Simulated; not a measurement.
# H2In2, a composed functional: a self-consistent calculation at fixed positions

Program: an electronic-structure code (development build), plane waves with its own PAW datasets. The cell is a known structure type with other elements put in, at an estimated volume. It was generated, and needn't be a real material.

## Input

Lengths are in Å, energies in eV and positions fractional. Keys for the starting density, mixing and convergence are left out.

```yaml
crystal:
  lattice:
    - [1.698526, 2.941932, 0.0]
    - [-1.698526, 2.941932, 0.0]
    - [0.0, -1.961288, 7.167781]
  atoms:
    - { symbol: H, position: [0.6165, 0.6165, 0.8495] }
    - { symbol: H, position: [0.8281, 0.8281, 0.4843] }
    - { symbol: In, position: [0.0, 0.0, 0.0] }
    - { symbol: In, position: [0.1114, 0.1114, 0.3342] }
kpoints:
  mp_grid: { grid: [6, 6, 3], shift: [0.5, 0.5, 0.5] }
magnetization:
  spin_polarized: false
scf:
  occupations: { method: fermi_dirac }
  lower_state_search: "off"
hamiltonian:
  pseudopotentials: { kind: paw }
  xc: { exchange: r2scan, correlation: pbesol }
basis:
  ecutwfc: 500
```

## Result

- Free energy: -11271.0105 eV per cell, -2817.7526 eV per atom (its zero depends on the PAW datasets)
- Energy extrapolated to zero smearing: -11270.9941 eV per cell
- Valence electrons: 28
- k-points at the start of the run: 33
- Spin: not polarised

Electrons near each atom are the smooth valence density's integral over a sphere (radii in Å: H 0.66, In 1.40). The spheres may overlap, only waves up to 11 Å⁻¹ are summed, and the values aren't ionic charges.

| Atom | Electrons |
|---|---|
| H 1 | 0.58 |
| H 2 | 0.58 |
| In 3 | 11.53 |
| In 4 | 11.53 |

Long-wave Fourier components of the smooth valence density, as its integral over the cell times exp(-iG·r), in electrons:

| h k l | d, Å | Re | Im |
|---|---|---|---|
| 0 0 1 | 7.168 | 5.33 | -9.30 |
| 0 0 2 | 3.584 | 4.85 | 8.30 |
| 0 1 0 | 2.915 | 12.8 | -3.72 |
| 1 0 0 | 2.915 | 12.8 | -3.72 |
| 1 1 -1 | 2.915 | 12.8 | 3.71 |
| 1 1 0 | 2.838 | 8.14 | -7.20 |
| 0 1 -1 | 2.838 | 8.14 | 7.19 |
| 1 0 -1 | 2.838 | 8.14 | 7.19 |
| 0 1 1 | 2.581 | -0.43 | -2.98 |
| 1 0 1 | 2.581 | -0.43 | -2.98 |
| 1 1 -2 | 2.581 | -0.44 | 2.99 |
| 0 1 -2 | 2.428 | 1.24 | -1.31 |
| 1 0 -2 | 2.428 | 1.24 | -1.31 |
| 1 1 1 | 2.428 | 1.26 | 1.30 |

This state isn't known to be the ground state.
